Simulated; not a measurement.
# Ca2S, PBE: a self-consistent calculation at fixed positions

Program: an electronic-structure code (development build), plane waves with its own PAW datasets. The cell is a known structure type with other elements put in, then strained and with its atoms displaced. It was generated, and needn't be a real material.

## Input

Lengths are in Å, energies in eV and positions fractional. Keys for the starting density, mixing and convergence are left out.

```yaml
crystal:
  lattice:
    - [0.011348, 3.410801, 3.394305]
    - [3.415125, 0.005571, 3.400083]
    - [3.419288, 3.420741, 0.001408]
  atoms:
    - { symbol: Ca, position: [0.334157, 0.246819, 0.219565] }
    - { symbol: Ca, position: [0.70216, 0.814657, 0.780599] }
    - { symbol: S, position: [0.97739, 0.009558, 0.969097] }
kpoints:
  mp_grid: { grid: [5, 5, 5], shift: [0.5, 0.0, 0.5] }
magnetization:
  spin_polarized: false
scf:
  occupations: { method: fermi_dirac }
  lower_state_search: "off"
hamiltonian:
  pseudopotentials: { kind: paw }
  xc: pbe
basis:
  ecutwfc: 420
```

## Result

- Free energy: -4538.2130 eV per cell, -1512.7377 eV per atom (its zero depends on the PAW datasets)
- Energy extrapolated to zero smearing: -4538.1962 eV per cell
- Valence electrons: 26
- k-points at the start of the run: 63
- Spin: not polarised

Electrons near each atom are the smooth valence density's integral over a sphere (radii in Å: Ca 1.40, S 1.32). The spheres may overlap, only waves up to 11 Å⁻¹ are summed, and the values aren't ionic charges.

| Atom | Electrons |
|---|---|
| Ca 1 | 8.55 |
| Ca 2 | 8.53 |
| S 3 | 5.41 |

Long-wave Fourier components of the smooth valence density, as its integral over the cell times exp(-iG·r), in electrons:

| h k l | d, Å | Re | Im |
|---|---|---|---|
| 1 1 1 | 3.941 | 3.65 | 1.02 |
| 0 0 1 | 3.939 | 6.21 | 0.72 |
| 0 1 0 | 3.933 | 6.50 | -0.77 |
| 1 0 0 | 3.924 | -1.82 | 1.18 |
| 1 0 1 | 3.413 | -8.76 | 2.56 |
| 0 1 1 | 3.412 | -7.74 | 2.65 |
| 1 1 0 | 3.397 | -8.11 | 3.98 |
| 1 1 2 | 2.418 | 10.1 | -1.98 |
| 1 2 1 | 2.409 | 9.51 | -3.95 |
| 0 1 -1 | 2.409 | 10.6 | -2.18 |
| 1 -1 0 | 2.407 | 8.98 | 0.95 |
| 2 1 1 | 2.406 | 9.05 | -2.73 |
| 1 0 -1 | 2.404 | 9.08 | -0.89 |
| 1 0 2 | 2.060 | 0.99 | 0.47 |

This state isn't known to be the ground state.
